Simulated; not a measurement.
# K2Pd2Hg, PBE: a self-consistent calculation at fixed positions

Program: an electronic-structure code (development build), plane waves with its own PAW datasets. The cell is a known structure type with other elements put in, at an estimated volume. It was generated, and needn't be a real material.

## Input

Lengths are in Å, energies in eV and positions fractional. Keys for the starting density, mixing and convergence are left out.

```yaml
crystal:
  lattice:
    - [0.0, 4.030902, 0.0]
    - [4.030902, 0.0, 0.0]
    - [2.015451, 2.015451, -7.849652]
  atoms:
    - { symbol: K, position: [0.325, 0.325, 0.35] }
    - { symbol: K, position: [0.675, 0.675, 0.65] }
    - { symbol: Pd, position: [0.147, 0.147, 0.706] }
    - { symbol: Pd, position: [0.853, 0.853, 0.294] }
    - { symbol: Hg, position: [0.0, 0.0, 0.0] }
kpoints:
  mp_grid: { grid: [5, 5, 3], shift: [0.5, 0.5, 0.0] }
magnetization:
  spin_polarized: false
scf:
  occupations: { method: fermi_dirac }
  lower_state_search: "off"
hamiltonian:
  pseudopotentials: { kind: paw }
  xc: pbe
basis:
  ecutwfc: 420
```

## Result

- Free energy: -30831.2536 eV per cell, -6166.2507 eV per atom (its zero depends on the PAW datasets)
- Energy extrapolated to zero smearing: -30831.2180 eV per cell
- Valence electrons: 74
- k-points at the start of the run: 24
- Spin: not polarised

Electrons near each atom are the smooth valence density's integral over a sphere (radii in Å: K 1.40, Pd 1.40, Hg 1.40). The spheres may overlap, only waves up to 11 Å⁻¹ are summed, and the values aren't ionic charges.

| Atom | Electrons |
|---|---|
| K 1 | 8.03 |
| K 2 | 8.03 |
| Pd 3 | 17.49 |
| Pd 4 | 17.49 |
| Hg 5 | 18.91 |

Long-wave Fourier components of the smooth valence density, as its integral over the cell times exp(-iG·r), in electrons:

| h k l | d, Å | Re | Im |
|---|---|---|---|
| 0 0 1 | 7.850 | -0.12 | 0.00 |
| 0 0 2 | 3.925 | -12.7 | 0.00 |
| 0 1 0 | 3.904 | 26.1 | 0.00 |
| 0 1 1 | 3.904 | 26.1 | 0.00 |
| 1 0 0 | 3.904 | 26.1 | 0.00 |
| 1 0 1 | 3.904 | 26.1 | 0.00 |
| 0 1 2 | 3.193 | 0.74 | 0.00 |
| 0 1 -1 | 3.193 | 0.74 | 0.00 |
| 1 0 2 | 3.193 | 0.74 | 0.00 |
| 1 0 -1 | 3.193 | 0.74 | 0.00 |
| 1 1 1 | 2.850 | 43.9 | 0.00 |
| 1 -1 0 | 2.850 | 43.9 | 0.00 |
| 1 1 0 | 2.679 | 0.21 | 0.00 |
| 1 1 2 | 2.679 | 0.21 | 0.00 |

This state isn't known to be the ground state.
